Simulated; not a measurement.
# O2Li2Br6, PBE: a self-consistent calculation at fixed positions

Program: an electronic-structure code (development build), plane waves with its own PAW datasets. The cell is a known structure type with other elements put in, at an estimated volume. It was generated, and needn't be a real material.

## Input

Lengths are in Å, energies in eV and positions fractional. Keys for the starting density, mixing and convergence are left out.

```yaml
crystal:
  lattice:
    - [0.0, 3.707296, 0.0]
    - [8.097918, -1.853648, 0.0]
    - [3.588827, 0.0, -8.187235]
  atoms:
    - { symbol: O, position: [0.731, 0.462, 0.579] }
    - { symbol: O, position: [0.269, 0.538, 0.421] }
    - { symbol: Li, position: [0.196, 0.392, 0.6849] }
    - { symbol: Li, position: [0.804, 0.608, 0.3151] }
    - { symbol: Br, position: [0.33, 0.66, 0.7505] }
    - { symbol: Br, position: [0.67, 0.34, 0.2495] }
    - { symbol: Br, position: [0.6169, 0.2338, 0.9341] }
    - { symbol: Br, position: [0.3831, 0.7662, 0.0659] }
    - { symbol: Br, position: [0.0479, 0.0958, 0.6497] }
    - { symbol: Br, position: [0.9521, 0.9042, 0.3503] }
kpoints:
  mp_grid: { grid: [5, 3, 3], shift: [0.5, 0.0, 0.5] }
magnetization:
  spin_polarized: false
scf:
  occupations: { method: fermi_dirac, width: 0.1372 }
  lower_state_search: "off"
hamiltonian:
  pseudopotentials: { kind: paw }
  xc: pbe
basis:
  ecutwfc: 420
```

## Result

- Free energy: -18237.1144 eV per cell, -1823.7114 eV per atom (its zero depends on the PAW datasets)
- Energy extrapolated to zero smearing: -18236.5612 eV per cell
- Valence electrons: 60
- k-points at the start of the run: 23
- Spin: not polarised

Electrons near each atom are the smooth valence density's integral over a sphere (radii in Å: O 0.95, Li 1.40, Br 1.40). The spheres may overlap, only waves up to 11 Å⁻¹ are summed, and the values aren't ionic charges.

| Atom | Electrons |
|---|---|
| O 1 | 5.25 |
| O 2 | 5.25 |
| Li 3 | 3.11 |
| Li 4 | 3.11 |
| Br 5 | 5.77 |
| Br 6 | 5.77 |
| Br 7 | 5.78 |
| Br 8 | 5.78 |
| Br 9 | 5.78 |
| Br 10 | 5.78 |

Long-wave Fourier components of the smooth valence density, as its integral over the cell times exp(-iG·r), in electrons:

| h k l | d, Å | Re | Im |
|---|---|---|---|
| 0 0 1 | 8.187 | -8.26 | 0.00 |
| 0 1 0 | 7.417 | -10.5 | 0.00 |
| 0 1 1 | 7.093 | 11.1 | 0.00 |
| 0 1 -1 | 4.646 | 2.73 | 0.00 |
| 0 1 2 | 4.410 | -2.30 | 0.00 |
| 0 0 2 | 4.094 | -2.75 | 0.00 |
| 0 2 1 | 4.043 | -8.85 | 0.00 |
| 0 2 0 | 3.708 | 1.52 | 0.00 |
| 1 0 0 | 3.597 | -1.68 | 0.00 |
| 1 -1 0 | 3.597 | -1.68 | 0.00 |
| 0 2 2 | 3.547 | 2.67 | 0.00 |
| 1 0 1 | 3.418 | -3.28 | 0.00 |
| 1 -1 -1 | 3.418 | -3.28 | 0.00 |
| 1 0 -1 | 3.181 | -11.4 | 0.00 |

This state isn't known to be the ground state.
